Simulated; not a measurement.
# NaO2RhMo3P3, PBE: a self-consistent calculation at fixed positions

Program: an electronic-structure code (development build), plane waves with its own PAW datasets. The cell is a stack of two films. It was generated, and needn't be a real material.

## Input

Lengths are in Å, energies in eV and positions fractional. Keys for the starting density, mixing and convergence are left out.

```yaml
crystal:
  lattice:
    - [3.279072, 0.012575, -0.014148]
    - [-1.628645, 2.72543, -0.00839]
    - [-0.070155, -0.08854, 15.491483]
  atoms:
    - { symbol: Na, position: [0.269947, 0.750341, 0.055485] }
    - { symbol: O, position: [0.206272, 0.736583, 0.27039] }
    - { symbol: O, position: [0.920621, 0.091998, 0.143458] }
    - { symbol: Rh, position: [0.580455, 0.458376, 0.211455] }
    - { symbol: Mo, position: [0.241206, 0.911165, 0.392862] }
    - { symbol: Mo, position: [0.224281, 0.896986, 0.604351] }
    - { symbol: Mo, position: [0.258282, 0.950429, 0.819185] }
    - { symbol: P, position: [0.51253, 0.516281, 0.492458] }
    - { symbol: P, position: [0.551617, 0.512255, 0.708216] }
    - { symbol: P, position: [0.542675, 0.557746, 0.932504] }
kpoints:
  mp_grid: { grid: [6, 7, 2], shift: [0.0, 0.5, 0.0] }
magnetization:
  spin_polarized: false
scf:
  occupations: { method: fermi_dirac }
  lower_state_search: "off"
hamiltonian:
  pseudopotentials: { kind: paw }
  xc: pbe
basis:
  ecutwfc: 420
```

## Result

- Free energy: -26159.3591 eV per cell, -2615.9359 eV per atom (its zero depends on the PAW datasets)
- Energy extrapolated to zero smearing: -26159.2845 eV per cell
- Valence electrons: 95
- k-points at the start of the run: 44
- Spin: not polarised

Electrons near each atom are the smooth valence density's integral over a sphere (radii in Å: Na 1.40, O 0.95, Rh 1.40, Mo 1.40, P 1.39). The spheres may overlap, only waves up to 11 Å⁻¹ are summed, and the values aren't ionic charges.

| Atom | Electrons |
|---|---|
| Na 1 | 8.70 |
| O 2 | 5.74 |
| O 3 | 5.63 |
| Rh 4 | 16.49 |
| Mo 5 | 12.92 |
| Mo 6 | 12.87 |
| Mo 7 | 12.76 |
| P 8 | 5.19 |
| P 9 | 5.12 |
| P 10 | 4.61 |

Long-wave Fourier components of the smooth valence density, as its integral over the cell times exp(-iG·r), in electrons:

| h k l | d, Å | Re | Im |
|---|---|---|---|
| 0 0 1 | 15.490 | -2.16 | -11.1 |
| 0 0 2 | 7.745 | -12.9 | -5.60 |
| 0 0 3 | 5.163 | -10.0 | 4.18 |
| 0 0 4 | 3.873 | -6.72 | -1.38 |
| 0 0 5 | 3.098 | 23.0 | -12.0 |
| 1 0 0 | 2.821 | -8.11 | -24.0 |
| 1 -1 0 | 2.802 | -6.11 | -22.6 |
| 1 0 -1 | 2.782 | -7.39 | 2.12 |
| 1 0 1 | 2.769 | 4.23 | 8.04 |
| 1 -1 -1 | 2.758 | -0.72 | 11.2 |
| 1 -1 1 | 2.756 | 3.15 | 6.06 |
| 0 1 0 | 2.732 | 7.53 | 16.3 |
| 0 1 -1 | 2.695 | -5.27 | -12.0 |
| 0 1 1 | 2.685 | -5.91 | 9.19 |

This state isn't known to be the ground state.
